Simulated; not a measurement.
# EuBi2O4Cl, r2SCAN: a self-consistent calculation at fixed positions

Program: an electronic-structure code (development build), plane waves with its own PAW datasets. The cell is a known structure type with other elements put in, at an estimated volume. It was generated, and needn't be a real material.

## Input

Lengths are in Å, energies in eV and positions fractional. Keys for the starting density, mixing and convergence are left out.

```yaml
crystal:
  lattice:
    - [3.975873, 0.0, 0.0]
    - [0.0, 3.975873, 0.0]
    - [0.0, 0.0, 9.144335]
  atoms:
    - { symbol: Eu, position: [0.0, 0.0, 0.0] }
    - { symbol: Bi, position: [0.5, 0.5, 0.7155] }
    - { symbol: Bi, position: [0.5, 0.5, 0.2845] }
    - { symbol: O, position: [0.5, 0.0, 0.836] }
    - { symbol: O, position: [0.0, 0.5, 0.836] }
    - { symbol: O, position: [0.5, 0.0, 0.164] }
    - { symbol: O, position: [0.0, 0.5, 0.164] }
    - { symbol: Cl, position: [0.0, 0.0, 0.5] }
kpoints:
  mp_grid: { grid: [5, 5, 2], shift: [0.0, 0.0, 0.0] }
magnetization:
  spin_polarized: false
scf:
  occupations: { method: methfessel_paxton, width: 0.025 }
hamiltonian:
  pseudopotentials: { kind: paw }
  xc: r2scan
basis:
  ecutwfc: 500
```

## Result

- Free energy: -36959.3395 eV per cell, -4619.9174 eV per atom (its zero depends on the PAW datasets)
- Energy extrapolated to zero smearing: -36959.3395 eV per cell
- Valence electrons: 78
- k-points at the start of the run: 26 (the crystal's symmetry wasn't imposed)
- Spin: not polarised

Electrons near each atom are the smooth valence density's integral over a sphere (radii in Å: Eu 1.40, Bi 1.40, O 0.95, Cl 1.28). The spheres may overlap, only waves up to 11 Å⁻¹ are summed, and the values aren't ionic charges.

| Atom | Electrons |
|---|---|
| Eu 1 | 14.56 |
| Bi 2 | 12.61 |
| Bi 3 | 12.61 |
| O 4 | 5.68 |
| O 5 | 5.68 |
| O 6 | 5.68 |
| O 7 | 5.68 |
| Cl 8 | 6.19 |

Long-wave Fourier components of the smooth valence density, as its integral over the cell times exp(-iG·r), in electrons:

| h k l | d, Å | Re | Im |
|---|---|---|---|
| 0 0 1 | 9.144 | 15.3 | 0.00 |
| 0 0 2 | 4.572 | -11.9 | 0.00 |
| 0 1 0 | 3.976 | -3.13 | 0.00 |
| 1 0 0 | 3.976 | -3.13 | 0.00 |
| 0 1 1 | 3.646 | 10.8 | 0.00 |
| 0 1 -1 | 3.646 | 10.8 | 0.00 |
| 1 0 1 | 3.646 | 10.8 | 0.00 |
| 1 0 -1 | 3.646 | 10.8 | 0.00 |
| 0 0 3 | 3.048 | -2.59 | 0.00 |
| 0 1 2 | 3.000 | 27.2 | 0.00 |
| 0 1 -2 | 3.000 | 27.2 | 0.00 |
| 1 0 2 | 3.000 | 27.2 | 0.00 |
| 1 0 -2 | 3.000 | 27.2 | 0.00 |
| 1 1 0 | 2.811 | 9.37 | 0.00 |

This state isn't known to be the ground state.
